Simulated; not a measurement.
# B2La2V2Ni2, HSE06: a self-consistent calculation at fixed positions

Program: an electronic-structure code (development build), plane waves with its own PAW datasets. The cell is a known structure type with other elements put in, at an estimated volume. It was generated, and needn't be a real material.

## Input

Lengths are in Å, energies in eV and positions fractional. Keys for the starting density, mixing and convergence are left out.

```yaml
crystal:
  lattice:
    - [3.885526, 0.0, 0.0]
    - [0.0, 3.885526, 0.0]
    - [0.0, 0.0, 7.958558]
  atoms:
    - { symbol: B, position: [0.75, 0.75, 0.44] }
    - { symbol: B, position: [0.25, 0.25, 0.56] }
    - { symbol: La, position: [0.25, 0.25, 0.17] }
    - { symbol: La, position: [0.75, 0.75, 0.83] }
    - { symbol: V, position: [0.75, 0.75, 0.18] }
    - { symbol: V, position: [0.25, 0.25, 0.82] }
    - { symbol: Ni, position: [0.75, 0.25, 0.5] }
    - { symbol: Ni, position: [0.25, 0.75, 0.5] }
kpoints:
  mp_grid: { grid: [3, 3, 1], shift: [0, 0, 0] }
magnetization:
  spin_polarized: false
scf:
  occupations: { method: fermi_dirac }
hamiltonian:
  pseudopotentials: { kind: paw }
  xc: hse06
basis:
  ecutwfc: 420
```

## Result

The hybrid ran on the mesh above. Its free energy and density were then corrected to a 5×5×3 mesh, by adding the change that a PBE run showed between the two meshes.

- Free energy: -30312.9924 eV per cell, -3789.1241 eV per atom (its zero depends on the PAW datasets)
- Valence electrons: 90
- k-points at the start of the run: 3
- Spin: not polarised

Electrons near each atom are the smooth valence density's integral over a sphere (radii in Å: B 1.15, La 1.40, V 1.40, Ni 1.38). The spheres may overlap, only waves up to 11 Å⁻¹ are summed, and the values aren't ionic charges.

| Atom | Electrons |
|---|---|
| B 1 | 3.03 |
| B 2 | 3.03 |
| La 3 | 8.55 |
| La 4 | 8.55 |
| V 5 | 12.45 |
| V 6 | 12.45 |
| Ni 7 | 18.28 |
| Ni 8 | 18.28 |

Long-wave Fourier components of the smooth valence density, as its integral over the cell times exp(-iG·r), in electrons:

| h k l | d, Å | Re | Im |
|---|---|---|---|
| 0 0 1 | 7.959 | -20.1 | 0.00 |
| 0 0 2 | 3.979 | 14.2 | 0.00 |
| 0 1 1 | 3.492 | 9.11 | 0.00 |
| 0 1 -1 | 3.492 | -9.11 | 0.00 |
| 1 0 1 | 3.492 | 9.11 | 0.00 |
| 1 0 -1 | 3.492 | -9.11 | 0.00 |
| 0 1 2 | 2.780 | 4.55 | 0.00 |
| 0 1 -2 | 2.780 | -4.55 | 0.00 |
| 1 0 2 | 2.780 | 4.55 | 0.00 |
| 1 0 -2 | 2.780 | -4.55 | 0.00 |
| 1 1 0 | 2.748 | 1.56 | 0.00 |
| 1 -1 0 | 2.748 | -1.56 | 0.00 |
| 0 0 3 | 2.653 | -47.3 | 0.00 |
| 1 1 1 | 2.597 | -32.5 | 0.00 |

This state isn't known to be the ground state.
